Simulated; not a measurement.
# Zn4S4Cl4Cu4, r2SCAN: a self-consistent calculation at fixed positions

Program: an electronic-structure code (development build), plane waves with its own PAW datasets. The cell is a known structure type with other elements put in, at an estimated volume. It was generated, and needn't be a real material.

## Input

Lengths are in Å, energies in eV and positions fractional. Keys for the starting density, mixing and convergence are left out.

```yaml
crystal:
  lattice:
    - [9.473463, 0.0, 0.0]
    - [0.0, 8.485011, 0.0]
    - [0.0, 0.0, 3.931962]
  atoms:
    - { symbol: Zn, position: [0.25, 0.7172, 0.5] }
    - { symbol: Zn, position: [0.75, 0.2828, 0.5] }
    - { symbol: S, position: [0.0072, 0.7238, 0.5] }
    - { symbol: S, position: [0.9928, 0.2762, 0.5] }
    - { symbol: S, position: [0.5072, 0.2762, 0.5] }
    - { symbol: S, position: [0.4928, 0.7238, 0.5] }
    - { symbol: Zn, position: [0.5, 0.5, 0.5] }
    - { symbol: Zn, position: [0.0, 0.5, 0.5] }
    - { symbol: Cl, position: [0.25, 0.0495, 0.0] }
    - { symbol: Cl, position: [0.75, 0.9505, 0.0] }
    - { symbol: Cl, position: [0.25, 0.4743, 0.0] }
    - { symbol: Cl, position: [0.75, 0.5257, 0.0] }
    - { symbol: Cu, position: [0.0825, 0.3032, 0.0] }
    - { symbol: Cu, position: [0.9175, 0.6968, 0.0] }
    - { symbol: Cu, position: [0.5825, 0.6968, 0.0] }
    - { symbol: Cu, position: [0.4175, 0.3032, 0.0] }
kpoints:
  mp_grid: { grid: [2, 2, 5], shift: [0.5, 0.0, 0.0] }
magnetization:
  spin_polarized: false
scf:
  occupations: { method: fermi_dirac }
  lower_state_search: "off"
hamiltonian:
  pseudopotentials: { kind: paw }
  xc: r2scan
basis:
  ecutwfc: 500
```

## Result

- Free energy: -47789.9538 eV per cell, -2986.8721 eV per atom (its zero depends on the PAW datasets)
- Energy extrapolated to zero smearing: -47789.9538 eV per cell
- Valence electrons: 176
- k-points at the start of the run: 6
- Spin: not polarised

Electrons near each atom are the smooth valence density's integral over a sphere (radii in Å: Zn 1.40, S 1.32, Cl 1.28, Cu 1.40). The spheres may overlap, only waves up to 11 Å⁻¹ are summed, and the values aren't ionic charges.

| Atom | Electrons |
|---|---|
| Zn 1 | 11.14 |
| Zn 2 | 11.14 |
| S 3 | 5.94 |
| S 4 | 5.94 |
| S 5 | 5.94 |
| S 6 | 5.94 |
| Zn 7 | 12.50 |
| Zn 8 | 12.50 |
| Cl 9 | 6.16 |
| Cl 10 | 6.16 |
| Cl 11 | 6.45 |
| Cl 12 | 6.45 |
| Cu 13 | 19.07 |
| Cu 14 | 19.07 |
| Cu 15 | 19.07 |
| Cu 16 | 19.07 |

Long-wave Fourier components of the smooth valence density, as its integral over the cell times exp(-iG·r), in electrons:

| h k l | d, Å | Re | Im |
|---|---|---|---|
| 0 1 0 | 8.485 | -54.7 | 0.00 |
| 1 1 0 | 6.321 | -16.9 | 0.00 |
| 1 -1 0 | 6.321 | 16.9 | 0.00 |
| 2 0 0 | 4.737 | 30.5 | 0.00 |
| 0 2 0 | 4.242 | -46.9 | 0.00 |
| 2 1 0 | 4.136 | -28.9 | 0.00 |
| 2 -1 0 | 4.136 | -28.9 | 0.00 |
| 0 0 1 | 3.932 | 30.3 | 0.00 |
| 1 2 0 | 3.872 | 9.15 | 0.00 |
| 1 -2 0 | 3.872 | -9.15 | 0.00 |
| 0 1 1 | 3.567 | 3.56 | 0.00 |
| 0 1 -1 | 3.567 | 3.56 | 0.00 |
| 1 1 1 | 3.339 | -50.1 | 0.00 |
| 1 1 -1 | 3.339 | -50.1 | 0.00 |

This state isn't known to be the ground state.
